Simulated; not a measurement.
# Ba4B4O12Mg2, PBE: a self-consistent calculation at fixed positions

Program: an electronic-structure code (development build), plane waves with its own PAW datasets. The cell is a slab in vacuum. It was generated, and needn't be a real material.

## Input

Lengths are in Å, energies in eV and positions fractional. Keys for the starting density, mixing and convergence are left out.

```yaml
crystal:
  lattice:
    - [6.208343, 0.0, 0.0]
    - [-2.378442, 4.926934, 0.0]
    - [0.0, 0.0, 25.17162678]
  atoms:
    - { symbol: Ba, position: [0.614764, 0.357836, 0.38204462] }
    - { symbol: Ba, position: [0.403579, 0.738609, 0.55991005] }
    - { symbol: Ba, position: [0.136606, 0.134238, 0.47915636] }
    - { symbol: Ba, position: [0.948237, 0.527868, 0.66231821] }
    - { symbol: B, position: [0.124072, 0.627659, 0.41366601] }
    - { symbol: B, position: [0.918484, 0.001321, 0.59607086] }
    - { symbol: B, position: [0.627684, 0.868308, 0.44895522] }
    - { symbol: B, position: [0.413086, 0.260073, 0.63070029] }
    - { symbol: O, position: [0.052323, 0.588328, 0.46985182] }
    - { symbol: O, position: [0.840193, 0.944636, 0.65020355] }
    - { symbol: O, position: [0.150219, 0.404594, 0.38510302] }
    - { symbol: O, position: [0.943168, 0.800339, 0.57402053] }
    - { symbol: O, position: [0.148725, 0.85887, 0.38585048] }
    - { symbol: O, position: [0.941187, 0.253462, 0.56975804] }
    - { symbol: O, position: [0.662913, 0.888998, 0.3906295] }
    - { symbol: O, position: [0.469334, 0.293681, 0.57424624] }
    - { symbol: O, position: [0.600958, 0.641734, 0.47902788] }
    - { symbol: O, position: [0.390581, 0.027286, 0.65903584] }
    - { symbol: O, position: [0.578601, 0.070794, 0.47860163] }
    - { symbol: O, position: [0.359584, 0.46248, 0.65866949] }
    - { symbol: Mg, position: [0.979754, 0.041726, 0.33768179] }
    - { symbol: Mg, position: [0.761518, 0.441652, 0.52572336] }
kpoints:
  mp_grid: { grid: [3, 4, 1], shift: [0.5, 0.5, 0.0] }
magnetization:
  spin_polarized: false
scf:
  occupations: { method: fermi_dirac, width: 0.1385 }
  lower_state_search: "off"
hamiltonian:
  pseudopotentials: { kind: paw }
  xc: pbe
efield:
  axis: 3
  dipole_correction: true
basis:
  ecutwfc: 420
```

## Result

- Free energy: -35100.9601 eV per cell, -1595.4982 eV per atom (its zero depends on the PAW datasets)
- Energy extrapolated to zero smearing: -35100.7520 eV per cell
- Valence electrons: 144
- k-points at the start of the run: 6
- Spin: not polarised

Electrons near each atom are the smooth valence density's integral over a sphere (radii in Å: Ba 1.40, B 1.15, O 0.95, Mg 1.40). The spheres may overlap, only waves up to 11 Å⁻¹ are summed, and the values aren't ionic charges.

| Atom | Electrons |
|---|---|
| Ba 1 | 7.35 |
| Ba 2 | 7.42 |
| Ba 3 | 7.40 |
| Ba 4 | 7.34 |
| B 5 | 4.54 |
| B 6 | 5.15 |
| B 7 | 4.55 |
| B 8 | 4.59 |
| O 9 | 5.78 |
| O 10 | 5.70 |
| O 11 | 5.74 |
| O 12 | 5.94 |
| O 13 | 5.82 |
| O 14 | 5.78 |
| O 15 | 5.75 |
| O 16 | 5.81 |
| O 17 | 5.85 |
| O 18 | 5.67 |
| O 19 | 5.78 |
| O 20 | 5.64 |
| Mg 21 | 8.92 |
| Mg 22 | 9.40 |

Long-wave Fourier components of the smooth valence density, as the integral over the cell of the density times exp(-iG·r), in electrons:

| h k l | d, Å | Re | Im |
|---|---|---|---|
| 0 0 1 | 25.172 | -113 | 7.11 |
| 0 0 2 | 12.586 | 45.4 | -6.52 |
| 0 0 3 | 8.390 | 11.7 | -0.47 |
| 0 0 4 | 6.293 | -26.6 | 4.59 |
| 1 0 0 | 5.591 | 9.03 | 6.77 |
| 1 0 1 | 5.458 | -4.20 | -13.2 |
| 1 0 -1 | 5.458 | -5.12 | -1.09 |
| 1 0 2 | 5.109 | -2.85 | 13.9 |
| 1 0 -2 | 5.109 | -5.48 | 1.93 |
| 0 0 5 | 5.034 | 7.13 | 0.72 |
| 0 1 0 | 4.927 | 1.22 | -2.80 |
| 1 -1 0 | 4.902 | 5.25 | -2.34 |
| 0 1 1 | 4.835 | 2.45 | -5.50 |
| 0 1 -1 | 4.835 | 0.85 | 8.38 |

This state isn't known to be the ground state.
